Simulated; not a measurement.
# B4Os6Ti2, PBE: a self-consistent calculation at fixed positions

Program: an electronic-structure code (development build), plane waves with its own PAW datasets. The cell is disordered. It was generated, and needn't be a real material.

## Input

Lengths are in Å, energies in eV and positions fractional. Keys for the starting density, mixing and convergence are left out.

```yaml
crystal:
  lattice:
    - [4.740507, -0.373875, 1.078964]
    - [0.966848, 5.257723, -0.341875]
    - [-0.004238, -0.558397, 5.696068]
  atoms:
    - { symbol: B, position: [0.518062, 0.222234, 0.210609] }
    - { symbol: B, position: [0.875219, 0.616607, 0.043196] }
    - { symbol: B, position: [0.709557, 0.55833, 0.341118] }
    - { symbol: B, position: [0.682655, 0.228998, 0.443362] }
    - { symbol: Os, position: [0.408148, 0.94574, 0.446218] }
    - { symbol: Os, position: [0.036326, 0.232295, 0.010253] }
    - { symbol: Os, position: [0.237996, 0.651001, 0.772118] }
    - { symbol: Os, position: [0.739725, 0.711093, 0.720876] }
    - { symbol: Os, position: [0.986543, 0.912884, 0.276357] }
    - { symbol: Os, position: [0.390235, 0.579981, 0.13813] }
    - { symbol: Ti, position: [0.61325, 0.189976, 0.818818] }
    - { symbol: Ti, position: [0.09484, 0.351675, 0.445566] }
kpoints:
  mp_grid: { grid: [4, 4, 4], shift: [0.5, 0.0, 0.5] }
magnetization:
  spin_polarized: false
scf:
  occupations: { method: fermi_dirac }
  lower_state_search: "off"
hamiltonian:
  pseudopotentials: { kind: paw }
  xc: pbe
basis:
  ecutwfc: 420
```

## Result

- Free energy: -73923.8901 eV per cell, -6160.3242 eV per atom (its zero depends on the PAW datasets)
- Energy extrapolated to zero smearing: -73923.7661 eV per cell
- Valence electrons: 132
- k-points at the start of the run: 32
- Spin: not polarised

Electrons near each atom are the smooth valence density's integral over a sphere (radii in Å: B 1.15, Os 1.40, Ti 1.40). The spheres may overlap, only waves up to 11 Å⁻¹ are summed, and the values aren't ionic charges.

| Atom | Electrons |
|---|---|
| B 1 | 3.35 |
| B 2 | 3.52 |
| B 3 | 3.24 |
| B 4 | 3.51 |
| Os 5 | 15.44 |
| Os 6 | 15.15 |
| Os 7 | 15.33 |
| Os 8 | 15.28 |
| Os 9 | 15.54 |
| Os 10 | 15.69 |
| Ti 11 | 11.52 |
| Ti 12 | 11.84 |

Long-wave Fourier components of the smooth valence density, as its integral over the cell times exp(-iG·r), in electrons:

| h k l | d, Å | Re | Im |
|---|---|---|---|
| 0 0 1 | 5.478 | 0.63 | -2.20 |
| 0 1 0 | 5.245 | -2.73 | 8.30 |
| 1 0 0 | 4.710 | 3.28 | -9.83 |
| 0 1 -1 | 4.195 | -5.77 | 1.17 |
| 1 0 1 | 4.102 | -6.07 | -7.81 |
| 1 1 0 | 3.750 | 3.74 | -1.20 |
| 0 1 1 | 3.482 | -15.9 | -14.9 |
| 1 -1 0 | 3.302 | -1.00 | 14.6 |
| 1 -1 1 | 3.275 | 10.5 | -3.83 |
| 1 0 -1 | 3.205 | 13.4 | 8.09 |
| 1 1 1 | 3.189 | 10.8 | -4.63 |
| 1 1 -1 | 3.007 | 22.6 | 14.0 |
| 0 0 2 | 2.739 | -8.84 | 8.08 |
| 1 0 2 | 2.669 | 5.12 | -6.37 |

This state isn't known to be the ground state.
